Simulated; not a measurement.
# La2O2I2, PBE: a self-consistent calculation at fixed positions

Program: an electronic-structure code (development build), plane waves with its own PAW datasets. The cell is disordered. It was generated, and needn't be a real material.

## Input

Lengths are in Å, energies in eV and positions fractional. Keys for the starting density, mixing and convergence are left out.

```yaml
crystal:
  lattice:
    - [6.512632, -0.24636, 0.236796]
    - [0.186904, 4.87491, -0.337391]
    - [0.446877, -0.669569, 5.643987]
  atoms:
    - { symbol: La, position: [0.519152, 0.384055, 0.71044] }
    - { symbol: La, position: [0.035061, 0.130838, 0.065232] }
    - { symbol: O, position: [0.676685, 0.515813, 0.181798] }
    - { symbol: O, position: [0.711193, 0.821025, 0.468101] }
    - { symbol: I, position: [0.161867, 0.761525, 0.49468] }
    - { symbol: I, position: [0.525185, 0.974976, 0.153203] }
kpoints:
  mp_grid: { grid: [3, 4, 3], shift: [0.0, 0.5, 0.0] }
magnetization:
  spin_polarized: false
scf:
  occupations: { method: fermi_dirac }
  lower_state_search: "off"
hamiltonian:
  pseudopotentials: { kind: paw }
  xc: pbe
basis:
  ecutwfc: 420
```

## Result

- Free energy: -28659.8232 eV per cell, -4776.6372 eV per atom (its zero depends on the PAW datasets)
- Energy extrapolated to zero smearing: -28659.7231 eV per cell
- Valence electrons: 68
- k-points at the start of the run: 18
- Spin: not polarised

Electrons near each atom are the smooth valence density's integral over a sphere (radii in Å: La 1.40, O 0.95, I 1.40). The spheres may overlap, only waves up to 11 Å⁻¹ are summed, and the values aren't ionic charges.

| Atom | Electrons |
|---|---|
| La 1 | 8.04 |
| La 2 | 8.08 |
| O 3 | 5.38 |
| O 4 | 5.38 |
| I 5 | 15.09 |
| I 6 | 15.07 |

Long-wave Fourier components of the smooth valence density, as the integral over the cell of the density times exp(-iG·r), in electrons:

| h k l | d, Å | Re | Im |
|---|---|---|---|
| 1 0 0 | 6.474 | -11.1 | -0.48 |
| 0 0 1 | 5.565 | -4.11 | -14.0 |
| 0 1 0 | 4.807 | 10.9 | 11.5 |
| 1 0 1 | 4.496 | -1.28 | 11.7 |
| 0 1 -1 | 4.021 | 1.17 | -7.15 |
| 1 0 -1 | 3.990 | -11.9 | 2.97 |
| 1 1 0 | 3.897 | 2.91 | 0.39 |
| 1 -1 0 | 3.823 | -6.40 | -5.56 |
| 1 -1 1 | 3.528 | 7.60 | 15.1 |
| 0 1 1 | 3.347 | 9.76 | -26.3 |
| 1 1 -1 | 3.313 | -1.69 | -22.9 |
| 2 0 0 | 3.237 | 6.73 | -21.7 |
| 1 1 1 | 3.084 | -16.3 | -1.49 |
| 2 0 1 | 2.957 | 8.79 | 4.35 |

This state isn't known to be the ground state.
